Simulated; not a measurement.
# Y2P2O8, PBE: a self-consistent calculation at fixed positions

Program: an electronic-structure code (development build), plane waves with its own PAW datasets. The cell is strained, with displaced atoms. It was generated, and needn't be a real material.

## Input

Lengths are in Å, energies in eV and positions fractional. Keys for the starting density, mixing and convergence are left out.

```yaml
crystal:
  lattice:
    - [-3.452263, 3.273435, 3.302659]
    - [3.288378, -3.224024, 3.058739]
    - [3.37527, 3.14703, -3.246154]
  atoms:
    - { symbol: "Y", position: [0.871222, 0.131558, 0.753809] }
    - { symbol: "Y", position: [0.124533, 0.877397, 0.247249] }
    - { symbol: P, position: [0.631507, 0.3852, 0.256215] }
    - { symbol: P, position: [0.370562, 0.623991, 0.74264] }
    - { symbol: O, position: [0.633984, 0.214921, 0.423342] }
    - { symbol: O, position: [0.22309, 0.290617, 0.573812] }
    - { symbol: O, position: [0.288137, 0.211565, 0.079583] }
    - { symbol: O, position: [0.212996, 0.645663, 0.923712] }
    - { symbol: O, position: [0.36336, 0.781966, 0.57401] }
    - { symbol: O, position: [0.779099, 0.365471, 0.080319] }
    - { symbol: O, position: [0.710439, 0.78766, 0.919321] }
    - { symbol: O, position: [0.794823, 0.721286, 0.427117] }
kpoints:
  mp_grid: { grid: [4, 4, 4], shift: [0.5, 0.0, 0.0] }
magnetization:
  spin_polarized: false
scf:
  occupations: { method: fermi_dirac }
  lower_state_search: "off"
hamiltonian:
  pseudopotentials: { kind: paw }
  xc: pbe
basis:
  ecutwfc: 420
```

## Result

- Free energy: -13762.8580 eV per cell, -1146.9048 eV per atom (its zero depends on the PAW datasets)
- Energy extrapolated to zero smearing: -13762.8580 eV per cell
- Valence electrons: 80
- k-points at the start of the run: 32
- Spin: not polarised

Electrons near each atom are the smooth valence density's integral over a sphere (radii in Å: Y 1.40, P 1.39, O 0.95). The spheres may overlap, only waves up to 11 Å⁻¹ are summed, and the values aren't ionic charges.

| Atom | Electrons |
|---|---|
| Y 1 | 9.04 |
| Y 2 | 9.09 |
| P 3 | 9.98 |
| P 4 | 9.99 |
| O 5 | 6.00 |
| O 6 | 5.98 |
| O 7 | 5.94 |
| O 8 | 5.87 |
| O 9 | 6.05 |
| O 10 | 5.95 |
| O 11 | 5.96 |
| O 12 | 5.97 |

Long-wave Fourier components of the smooth valence density, as its integral over the cell times exp(-iG·r), in electrons:

| h k l | d, Å | Re | Im |
|---|---|---|---|
| 1 0 -1 | 4.724 | 2.52 | 0.48 |
| 1 -1 0 | 4.674 | 0.03 | -0.75 |
| 0 0 1 | 4.568 | -0.22 | -0.15 |
| 1 0 0 | 4.551 | 1.49 | 0.01 |
| 0 1 -1 | 4.481 | -1.03 | 0.28 |
| 0 1 0 | 4.477 | 1.87 | 0.18 |
| 1 -1 -1 | 3.328 | 23.3 | 0.18 |
| 1 -1 1 | 3.209 | -23.1 | -0.70 |
| 1 1 -1 | 3.177 | 0.55 | -0.85 |
| 2 -1 -1 | 2.759 | -4.97 | 1.50 |
| 1 0 -2 | 2.700 | 4.96 | -0.88 |
| 2 -1 0 | 2.690 | 4.71 | -0.55 |
| 2 0 -1 | 2.689 | 4.56 | -0.88 |
| 1 -2 0 | 2.644 | 5.24 | 0.21 |

This state isn't known to be the ground state.
